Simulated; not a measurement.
# Se4Cl4Hg6, r2SCAN: a self-consistent calculation at fixed positions

Program: an electronic-structure code (development build), plane waves with its own PAW datasets. The cell is strained, with displaced atoms. It was generated, and needn't be a real material.

## Input

Lengths are in Å, energies in eV and positions fractional. Keys for the starting density, mixing and convergence are left out.

```yaml
crystal:
  lattice:
    - [-4.474917, 4.535449, 4.48151]
    - [4.494379, -4.521585, 4.487108]
    - [4.455028, 4.501696, -4.467646]
  atoms:
    - { symbol: Se, position: [0.526599, 0.518062, 0.505467] }
    - { symbol: Se, position: [0.529672, 0.041159, 0.967585] }
    - { symbol: Se, position: [0.95885, 0.450337, 0.960708] }
    - { symbol: Se, position: [0.98262, 0.937822, 0.453926] }
    - { symbol: Cl, position: [0.039109, 0.000564, 0.012919] }
    - { symbol: Cl, position: [0.481865, 0.016324, 0.495292] }
    - { symbol: Cl, position: [0.491392, 0.499649, 0.012054] }
    - { symbol: Cl, position: [0.967085, 0.477139, 0.423258] }
    - { symbol: Hg, position: [0.228259, 0.508397, 0.279139] }
    - { symbol: Hg, position: [0.728788, 0.942006, 0.218968] }
    - { symbol: Hg, position: [0.276216, 0.269722, 0.62051] }
    - { symbol: Hg, position: [0.178675, 0.74346, 0.931285] }
    - { symbol: Hg, position: [0.600395, 0.329215, 0.262112] }
    - { symbol: Hg, position: [0.881702, 0.132185, 0.702456] }
kpoints:
  mp_grid: { grid: [3, 3, 3], shift: [0.0, 0.5, 0.5] }
magnetization:
  spin_polarized: false
scf:
  occupations: { method: fermi_dirac }
  lower_state_search: "off"
hamiltonian:
  pseudopotentials: { kind: paw }
  xc: r2scan
basis:
  ecutwfc: 500
```

## Result

- Free energy: -109217.7476 eV per cell, -7801.2677 eV per atom (its zero depends on the PAW datasets)
- Energy extrapolated to zero smearing: -109217.7476 eV per cell
- Valence electrons: 212
- k-points at the start of the run: 14
- Spin: not polarised

Electrons near each atom are the smooth valence density's integral over a sphere (radii in Å: Se 1.40, Cl 1.28, Hg 1.40). The spheres may overlap, only waves up to 11 Å⁻¹ are summed, and the values aren't ionic charges.

| Atom | Electrons |
|---|---|
| Se 1 | 15.26 |
| Se 2 | 15.12 |
| Se 3 | 15.30 |
| Se 4 | 15.44 |
| Cl 5 | 6.20 |
| Cl 6 | 6.20 |
| Cl 7 | 6.25 |
| Cl 8 | 6.33 |
| Hg 9 | 18.70 |
| Hg 10 | 18.75 |
| Hg 11 | 18.62 |
| Hg 12 | 18.52 |
| Hg 13 | 18.92 |
| Hg 14 | 18.70 |

Long-wave Fourier components of the smooth valence density, as its integral over the cell times exp(-iG·r), in electrons:

| h k l | d, Å | Re | Im |
|---|---|---|---|
| 1 0 0 | 6.376 | 3.11 | -1.91 |
| 1 -1 0 | 6.373 | -0.78 | 19.1 |
| 0 1 -1 | 6.356 | -5.87 | 4.51 |
| 0 1 0 | 6.349 | -1.23 | -23.8 |
| 0 0 1 | 6.345 | -2.57 | -17.0 |
| 1 0 -1 | 6.321 | -10.6 | -20.7 |
| 1 -1 1 | 4.519 | -53.2 | -5.28 |
| 1 1 -1 | 4.484 | -42.6 | 1.57 |
| 1 -1 -1 | 4.475 | -55.9 | -3.04 |
| 2 -1 0 | 3.685 | -14.4 | 16.8 |
| 1 -2 1 | 3.683 | -19.9 | -38.8 |
| 1 0 1 | 3.680 | 18.6 | 18.1 |
| 1 1 0 | 3.671 | 19.3 | 41.3 |
| 1 -2 0 | 3.670 | 5.29 | 20.8 |

This state isn't known to be the ground state.
